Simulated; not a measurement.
# B2Ru3La, r2SCAN: a self-consistent calculation at fixed positions

Program: an electronic-structure code (development build), plane waves with its own PAW datasets. The cell is disordered. It was generated, and needn't be a real material.

## Input

Lengths are in Å, energies in eV and positions fractional. Keys for the starting density, mixing and convergence are left out.

```yaml
crystal:
  lattice:
    - [5.104248, -0.410383, 0.029775]
    - [-0.903254, 4.701871, -0.92844]
    - [0.4798, -0.235926, 3.841545]
  atoms:
    - { symbol: B, position: [0.140732, 0.65549, 0.393047] }
    - { symbol: B, position: [0.472231, 0.302919, 0.063958] }
    - { symbol: Ru, position: [0.293263, 0.819541, 0.922725] }
    - { symbol: Ru, position: [0.71297, 0.486515, 0.642626] }
    - { symbol: Ru, position: [0.672845, 0.814749, 0.263297] }
    - { symbol: La, position: [0.147099, 0.20446, 0.585941] }
kpoints:
  mp_grid: { grid: [4, 4, 5], shift: [0.0, 0.5, 0.5] }
magnetization:
  spin_polarized: false
scf:
  occupations: { method: fermi_dirac, width: 0.1432 }
  lower_state_search: "off"
hamiltonian:
  pseudopotentials: { kind: paw }
  xc: r2scan
basis:
  ecutwfc: 500
```

## Result

- Free energy: -24246.3262 eV per cell, -4041.0544 eV per atom (its zero depends on the PAW datasets)
- Energy extrapolated to zero smearing: -24246.1368 eV per cell
- Valence electrons: 65
- k-points at the start of the run: 40
- Spin: not polarised

Electrons near each atom are the smooth valence density's integral over a sphere (radii in Å: B 1.15, Ru 1.40, La 1.40). The spheres may overlap, only waves up to 11 Å⁻¹ are summed, and the values aren't ionic charges.

| Atom | Electrons |
|---|---|
| B 1 | 2.85 |
| B 2 | 2.77 |
| Ru 3 | 15.49 |
| Ru 4 | 15.35 |
| Ru 5 | 15.17 |
| La 6 | 8.66 |

Long-wave Fourier components of the smooth valence density, as the integral over the cell of the density times exp(-iG·r), in electrons:

| h k l | d, Å | Re | Im |
|---|---|---|---|
| 1 0 0 | 4.929 | -9.02 | 3.70 |
| 0 1 0 | 4.561 | -2.17 | 15.2 |
| 1 -1 0 | 3.833 | 1.99 | -4.24 |
| 0 0 1 | 3.726 | -2.54 | 3.93 |
| 0 1 -1 | 3.312 | 0.79 | 18.5 |
| 1 -1 1 | 3.103 | 3.06 | -5.29 |
| 1 0 1 | 3.074 | 1.89 | -8.82 |
| 1 1 0 | 3.010 | -1.11 | -16.9 |
| 1 0 -1 | 2.880 | -10.4 | -13.7 |
| 0 1 1 | 2.591 | 13.8 | 0.26 |
| 1 1 -1 | 2.493 | -3.91 | -9.34 |
| 2 0 0 | 2.465 | -18.1 | -9.07 |
| 2 -1 0 | 2.422 | 1.25 | 11.9 |
| 1 -1 -1 | 2.381 | -19.9 | 7.34 |

This state isn't known to be the ground state.
